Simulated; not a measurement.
# Na2Rb2Cl2O6, a composed functional: a self-consistent calculation at fixed positions

Program: an electronic-structure code (development build), plane waves with its own PAW datasets. The cell is a known structure type with other elements put in, at an estimated volume. It was generated, and needn't be a real material.

## Input

Lengths are in Å, energies in eV and positions fractional. Keys for the starting density, mixing and convergence are left out.

```yaml
crystal:
  lattice:
    - [7.251164, 0.0, 0.0]
    - [0.0, 4.051773, 0.0]
    - [-2.124937, 0.0, 8.156609]
  atoms:
    - { symbol: Na, position: [0.3798, 0.25, 0.32471] }
    - { symbol: Na, position: [0.6202, 0.75, 0.67529] }
    - { symbol: Rb, position: [0.14581, 0.25, 0.74959] }
    - { symbol: Rb, position: [0.85419, 0.75, 0.25041] }
    - { symbol: Cl, position: [0.7825, 0.25, 0.9221] }
    - { symbol: Cl, position: [0.2175, 0.75, 0.0779] }
    - { symbol: O, position: [0.5511, 0.25, 0.5847] }
    - { symbol: O, position: [0.4489, 0.75, 0.4153] }
    - { symbol: O, position: [0.1592, 0.25, 0.3816] }
    - { symbol: O, position: [0.8408, 0.75, 0.6184] }
    - { symbol: O, position: [0.5904, 0.25, 0.249] }
    - { symbol: O, position: [0.4096, 0.75, 0.751] }
kpoints:
  mp_grid: { grid: [3, 5, 3], shift: [0.5, 0.5, 0.5] }
magnetization:
  spin_polarized: false
scf:
  occupations: { method: gaussian, width: 0.0399 }
  lower_state_search: "off"
hamiltonian:
  pseudopotentials: { kind: paw }
  xc: { exchange: { slater: 0.28, pbe: 0.72 }, correlation: pbesol }
basis:
  ecutwfc: 420
```

## Result

- Free energy: -14920.4420 eV per cell, -1243.3702 eV per atom (its zero depends on the PAW datasets)
- Energy extrapolated to zero smearing: -14920.4267 eV per cell
- Valence electrons: 86
- k-points at the start of the run: 15
- Spin: not polarised

Electrons near each atom are the smooth valence density's integral over a sphere (radii in Å: Na 1.40, Rb 1.40, Cl 1.28, O 0.95). The spheres may overlap, only waves up to 11 Å⁻¹ are summed, and the values aren't ionic charges.

| Atom | Electrons |
|---|---|
| Na 1 | 9.73 |
| Na 2 | 9.73 |
| Rb 3 | 7.45 |
| Rb 4 | 7.45 |
| Cl 5 | 5.97 |
| Cl 6 | 5.97 |
| O 7 | 5.17 |
| O 8 | 5.17 |
| O 9 | 5.28 |
| O 10 | 5.28 |
| O 11 | 5.27 |
| O 12 | 5.27 |

Long-wave Fourier components of the smooth valence density, as its integral over the cell times exp(-iG·r), in electrons:

| h k l | d, Å | Re | Im |
|---|---|---|---|
| 0 0 1 | 8.157 | -14.8 | 0.00 |
| 1 0 0 | 7.017 | -14.7 | 0.00 |
| 1 0 -1 | 6.139 | 18.2 | 0.00 |
| 1 0 1 | 4.759 | 4.92 | 0.00 |
| 0 0 2 | 4.078 | -19.2 | 0.00 |
| 1 0 -2 | 3.990 | -6.74 | 0.00 |
| 0 1 1 | 3.629 | -9.83 | 0.00 |
| 0 1 -1 | 3.629 | 9.83 | 0.00 |
| 2 0 -1 | 3.566 | -19.7 | 0.00 |
| 1 1 0 | 3.509 | -9.37 | 0.00 |
| 1 -1 0 | 3.509 | 9.37 | 0.00 |
| 2 0 0 | 3.509 | -1.87 | 0.00 |
| 1 1 -1 | 3.382 | -1.12 | 0.00 |
| 1 -1 -1 | 3.382 | 1.12 | 0.00 |

This state isn't known to be the ground state.
